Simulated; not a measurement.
# Rh4Ba2B4, r2SCAN: a self-consistent calculation at fixed positions

Program: an electronic-structure code (development build), plane waves with its own PAW datasets. The cell is strained, with displaced atoms. It was generated, and needn't be a real material.

## Input

Lengths are in Å, energies in eV and positions fractional. Keys for the starting density, mixing and convergence are left out.

```yaml
crystal:
  lattice:
    - [-0.0648, 7.984155, -0.016465]
    - [3.9492, -0.0324, 0.0155]
    - [1.93613, 1.991667, -5.432082]
  atoms:
    - { symbol: Rh, position: [0.371379, 0.257736, 0.492509] }
    - { symbol: Rh, position: [0.880665, 0.256334, 0.499644] }
    - { symbol: Rh, position: [0.122665, 0.749419, 0.500475] }
    - { symbol: Rh, position: [0.620162, 0.757541, 0.508417] }
    - { symbol: Ba, position: [0.996471, 0.017447, 0.000922] }
    - { symbol: Ba, position: [0.496704, 0.000304, 0.996047] }
    - { symbol: B, position: [0.158996, 0.332752, 0.361013] }
    - { symbol: B, position: [0.663193, 0.328529, 0.351847] }
    - { symbol: B, position: [0.344381, 0.681971, 0.633334] }
    - { symbol: B, position: [0.839967, 0.684037, 0.643437] }
kpoints:
  mp_grid: { grid: [3, 5, 4], shift: [0.5, 0.5, 0.0] }
magnetization:
  spin_polarized: false
scf:
  occupations: { method: fermi_dirac }
  lower_state_search: "off"
hamiltonian:
  pseudopotentials: { kind: paw }
  xc: r2scan
basis:
  ecutwfc: 500
```

## Result

- Free energy: -38221.6572 eV per cell, -3822.1657 eV per atom (its zero depends on the PAW datasets)
- Energy extrapolated to zero smearing: -38221.6131 eV per cell
- Valence electrons: 100
- k-points at the start of the run: 31
- Spin: not polarised

Electrons near each atom are the smooth valence density's integral over a sphere (radii in Å: Rh 1.40, Ba 1.40, B 1.15). The spheres may overlap, only waves up to 11 Å⁻¹ are summed, and the values aren't ionic charges.

| Atom | Electrons |
|---|---|
| Rh 1 | 16.69 |
| Rh 2 | 16.68 |
| Rh 3 | 16.71 |
| Rh 4 | 16.66 |
| Ba 5 | 7.40 |
| Ba 6 | 7.41 |
| B 7 | 3.02 |
| B 8 | 2.82 |
| B 9 | 2.97 |
| B 10 | 2.92 |

Long-wave Fourier components of the smooth valence density, as its integral over the cell times exp(-iG·r), in electrons:

| h k l | d, Å | Re | Im |
|---|---|---|---|
| 1 0 0 | 7.484 | 0.47 | -0.74 |
| 0 0 1 | 5.436 | -50.8 | 0.13 |
| 1 0 1 | 5.377 | -1.44 | 0.67 |
| 1 0 -1 | 3.812 | 0.44 | 1.04 |
| 2 0 1 | 3.752 | 6.28 | 0.60 |
| 2 0 0 | 3.742 | 7.99 | 0.46 |
| 0 1 0 | 3.721 | 5.68 | -0.38 |
| 0 1 1 | 3.702 | 5.72 | -0.30 |
| 1 -1 0 | 3.521 | -0.10 | 1.72 |
| 1 1 1 | 3.469 | 1.53 | -0.66 |
| 1 -1 -1 | 3.186 | 0.79 | -0.85 |
| 1 1 0 | 3.171 | -0.72 | -0.52 |
| 1 0 2 | 2.899 | 1.79 | -0.78 |
| 2 -1 0 | 2.830 | -29.6 | -1.30 |

This state isn't known to be the ground state.
